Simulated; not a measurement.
# AlBa4As2, r2SCAN: a self-consistent calculation at fixed positions

Program: an electronic-structure code (development build), plane waves with its own PAW datasets. The cell is a known structure type with other elements put in, at an estimated volume. It was generated, and needn't be a real material.

## Input

Lengths are in Å, energies in eV and positions fractional. Keys for the starting density, mixing and convergence are left out.

```yaml
crystal:
  lattice:
    - [2.884524, 4.996142, 0.0]
    - [-2.884524, 4.996142, 0.0]
    - [0.0, -3.330758, 8.73375]
  atoms:
    - { symbol: Al, position: [0.0, 0.0, 0.0] }
    - { symbol: Ba, position: [0.37615, 0.37615, 0.12845] }
    - { symbol: Ba, position: [0.62385, 0.62385, 0.87155] }
    - { symbol: As, position: [0.07985, 0.07985, 0.23955] }
    - { symbol: As, position: [0.92015, 0.92015, 0.76045] }
    - { symbol: Ba, position: [0.20833, 0.20833, 0.62499] }
    - { symbol: Ba, position: [0.79167, 0.79167, 0.37501] }
kpoints:
  mp_grid: { grid: [4, 4, 2], shift: [0.5, 0.5, 0.0] }
magnetization:
  spin_polarized: false
scf:
  occupations: { method: fermi_dirac }
  lower_state_search: "off"
hamiltonian:
  pseudopotentials: { kind: paw }
  xc: r2scan
basis:
  ecutwfc: 500
```

## Result

- Free energy: -34130.5251 eV per cell, -4875.7893 eV per atom (its zero depends on the PAW datasets)
- Energy extrapolated to zero smearing: -34130.4104 eV per cell
- Valence electrons: 73
- k-points at the start of the run: 12
- Spin: not polarised

Electrons near each atom are the smooth valence density's integral over a sphere (radii in Å: Al 1.40, Ba 1.40, As 1.40). The spheres may overlap, only waves up to 11 Å⁻¹ are summed, and the values aren't ionic charges.

| Atom | Electrons |
|---|---|
| Al 1 | 2.79 |
| Ba 2 | 7.40 |
| Ba 3 | 7.40 |
| As 4 | 14.26 |
| As 5 | 14.26 |
| Ba 6 | 7.36 |
| Ba 7 | 7.36 |

Long-wave Fourier components of the smooth valence density, as its integral over the cell times exp(-iG·r), in electrons:

| h k l | d, Å | Re | Im |
|---|---|---|---|
| 0 0 1 | 8.734 | 4.10 | 0.00 |
| 0 1 0 | 4.908 | 18.3 | 0.00 |
| 1 0 0 | 4.908 | 18.3 | 0.00 |
| 1 1 -1 | 4.908 | 18.3 | 0.00 |
| 0 1 -1 | 4.668 | 5.07 | 0.00 |
| 1 0 -1 | 4.668 | 5.07 | 0.00 |
| 1 1 0 | 4.668 | 5.06 | 0.00 |
| 0 0 2 | 4.367 | -23.4 | 0.00 |
| 0 1 1 | 3.973 | -13.9 | 0.00 |
| 1 0 1 | 3.973 | -13.9 | 0.00 |
| 1 1 -2 | 3.973 | -13.9 | 0.00 |
| 0 1 -2 | 3.616 | -2.03 | 0.00 |
| 1 0 -2 | 3.616 | -2.03 | 0.00 |
| 1 1 1 | 3.616 | -2.03 | 0.00 |

This state isn't known to be the ground state.
